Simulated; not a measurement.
# Ga4K, PBE0: a self-consistent calculation at fixed positions

Program: an electronic-structure code (development build), plane waves with its own PAW datasets. The cell is a known structure type with other elements put in, then strained and with its atoms displaced. It was generated, and needn't be a real material.

## Input

Lengths are in Å, energies in eV and positions fractional. Keys for the starting density, mixing and convergence are left out.

```yaml
crystal:
  lattice:
    - [0.028379, 4.400048, 0.011459]
    - [4.365722, 0.028379, -0.011278]
    - [2.211993, 2.199032, -5.835432]
  atoms:
    - { symbol: Ga, position: [0.417227, 0.364534, 0.236407] }
    - { symbol: Ga, position: [0.601523, 0.586285, 0.765031] }
    - { symbol: K, position: [0.016518, 0.00757, 0.003678] }
    - { symbol: Ga, position: [0.744163, 0.250827, 0.500505] }
    - { symbol: Ga, position: [0.265819, 0.738097, 0.49498] }
kpoints:
  mp_grid: { grid: [3, 3, 2], shift: [0, 0, 0] }
magnetization:
  spin_polarized: false
scf:
  occupations: { method: fermi_dirac }
hamiltonian:
  pseudopotentials: { kind: paw }
  xc: pbe0
basis:
  ecutwfc: 420
```

## Result

The hybrid ran on the mesh above. Its free energy and density were then corrected to a 5×5×3 mesh, by adding the change that a PBE run showed between the two meshes.

- Free energy: -16673.3681 eV per cell, -3334.6736 eV per atom (its zero depends on the PAW datasets)
- Valence electrons: 61
- k-points at the start of the run: 10
- Spin: not polarised

Electrons near each atom are the smooth valence density's integral over a sphere (radii in Å: Ga 1.40, K 1.40). The spheres may overlap, only waves up to 11 Å⁻¹ are summed, and the values aren't ionic charges.

| Atom | Electrons |
|---|---|
| Ga 1 | 12.00 |
| Ga 2 | 11.97 |
| K 3 | 7.87 |
| Ga 4 | 11.95 |
| Ga 5 | 11.96 |

Long-wave Fourier components of the smooth valence density, as its integral over the cell times exp(-iG·r), in electrons:

| h k l | d, Å | Re | Im |
|---|---|---|---|
| 0 0 1 | 5.835 | -13.7 | -0.51 |
| 1 0 0 | 4.124 | -12.7 | 0.42 |
| 1 0 1 | 4.110 | -5.67 | 0.01 |
| 0 1 1 | 4.096 | -7.20 | -2.61 |
| 0 1 0 | 4.082 | -10.4 | -2.81 |
| 1 1 1 | 3.119 | 4.63 | 0.43 |
| 1 -1 0 | 3.079 | 4.70 | -2.96 |
| 1 0 -1 | 2.922 | 14.8 | -0.93 |
| 0 0 2 | 2.918 | 5.08 | 0.44 |
| 0 1 2 | 2.912 | 14.9 | 1.13 |
| 1 0 2 | 2.907 | 17.1 | -1.61 |
| 0 1 -1 | 2.897 | 15.3 | 1.51 |
| 1 1 0 | 2.751 | 26.9 | -0.15 |
| 1 1 2 | 2.751 | 19.8 | -0.53 |

This state isn't known to be the ground state.
